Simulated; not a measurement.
# Ti4Zr6Ga6, r2SCAN: a self-consistent calculation at fixed positions

Program: an electronic-structure code (development build), plane waves with its own PAW datasets. The cell is strained, with displaced atoms. It was generated, and needn't be a real material.

## Input

Lengths are in Å, energies in eV and positions fractional. Keys for the starting density, mixing and convergence are left out.

```yaml
crystal:
  lattice:
    - [8.112038, -0.000588, -0.001225]
    - [-4.056528, 7.024076, 0.000975]
    - [-0.000852, 0.000291, 5.640323]
  atoms:
    - { symbol: Ti, position: [0.31972, 0.658024, 0.996883] }
    - { symbol: Ti, position: [0.682461, 0.349725, 0.53036] }
    - { symbol: Ti, position: [0.647798, 0.322851, 0.006913] }
    - { symbol: Ti, position: [0.349224, 0.67419, 0.510769] }
    - { symbol: Zr, position: [0.262415, 0.973651, 0.218296] }
    - { symbol: Zr, position: [0.234976, 0.246943, 0.738771] }
    - { symbol: Zr, position: [0.996225, 0.244535, 0.213105] }
    - { symbol: Zr, position: [0.792007, 0.021899, 0.75604] }
    - { symbol: Zr, position: [0.75605, 0.744547, 0.25511] }
    - { symbol: Zr, position: [0.031024, 0.786229, 0.739597] }
    - { symbol: Ga, position: [0.604201, 0.004031, 0.239607] }
    - { symbol: Ga, position: [0.638034, 0.62611, 0.736403] }
    - { symbol: Ga, position: [0.98338, 0.607468, 0.244629] }
    - { symbol: Ga, position: [0.370185, 0.011789, 0.775952] }
    - { symbol: Ga, position: [0.381892, 0.389988, 0.238434] }
    - { symbol: Ga, position: [0.006756, 0.387995, 0.737121] }
kpoints:
  mp_grid: { grid: [3, 3, 3], shift: [0.0, 0.0, 0.0] }
magnetization:
  spin_polarized: false
scf:
  occupations: { method: fermi_dirac }
  lower_state_search: "off"
hamiltonian:
  pseudopotentials: { kind: paw }
  xc: r2scan
basis:
  ecutwfc: 500
```

## Result

- Free energy: -57935.5359 eV per cell, -3620.9710 eV per atom (its zero depends on the PAW datasets)
- Energy extrapolated to zero smearing: -57935.3122 eV per cell
- Valence electrons: 198
- k-points at the start of the run: 14
- Spin: not polarised

Electrons near each atom are the smooth valence density's integral over a sphere (radii in Å: Ti 1.40, Zr 1.40, Ga 1.40). The spheres may overlap, only waves up to 11 Å⁻¹ are summed, and the values aren't ionic charges.

| Atom | Electrons |
|---|---|
| Ti 1 | 10.68 |
| Ti 2 | 10.68 |
| Ti 3 | 10.70 |
| Ti 4 | 10.63 |
| Zr 5 | 10.01 |
| Zr 6 | 9.97 |
| Zr 7 | 9.88 |
| Zr 8 | 9.92 |
| Zr 9 | 9.88 |
| Zr 10 | 10.01 |
| Ga 11 | 12.29 |
| Ga 12 | 12.24 |
| Ga 13 | 12.32 |
| Ga 14 | 12.49 |
| Ga 15 | 12.21 |
| Ga 16 | 12.36 |

Long-wave Fourier components of the smooth valence density, as its integral over the cell times exp(-iG·r), in electrons:

| h k l | d, Å | Re | Im |
|---|---|---|---|
| 1 -1 0 | 7.025 | -11.6 | -2.80 |
| 1 0 0 | 7.024 | -8.44 | -1.78 |
| 0 1 0 | 7.024 | -11.2 | -0.34 |
| 0 0 1 | 5.640 | 5.03 | 2.65 |
| 1 -1 -1 | 4.399 | -3.59 | -5.21 |
| 1 0 -1 | 4.398 | -3.37 | -9.41 |
| 0 1 1 | 4.398 | 8.22 | -2.00 |
| 0 1 -1 | 4.398 | 2.21 | -5.66 |
| 1 0 1 | 4.397 | 0.73 | 0.06 |
| 1 -1 1 | 4.397 | -2.50 | 2.68 |
| 2 -1 0 | 4.056 | -4.79 | 6.73 |
| 1 -2 0 | 4.056 | -13.1 | -3.73 |
| 1 1 0 | 4.055 | -5.73 | -3.72 |
| 2 -2 0 | 3.513 | -8.96 | 4.35 |

This state isn't known to be the ground state.
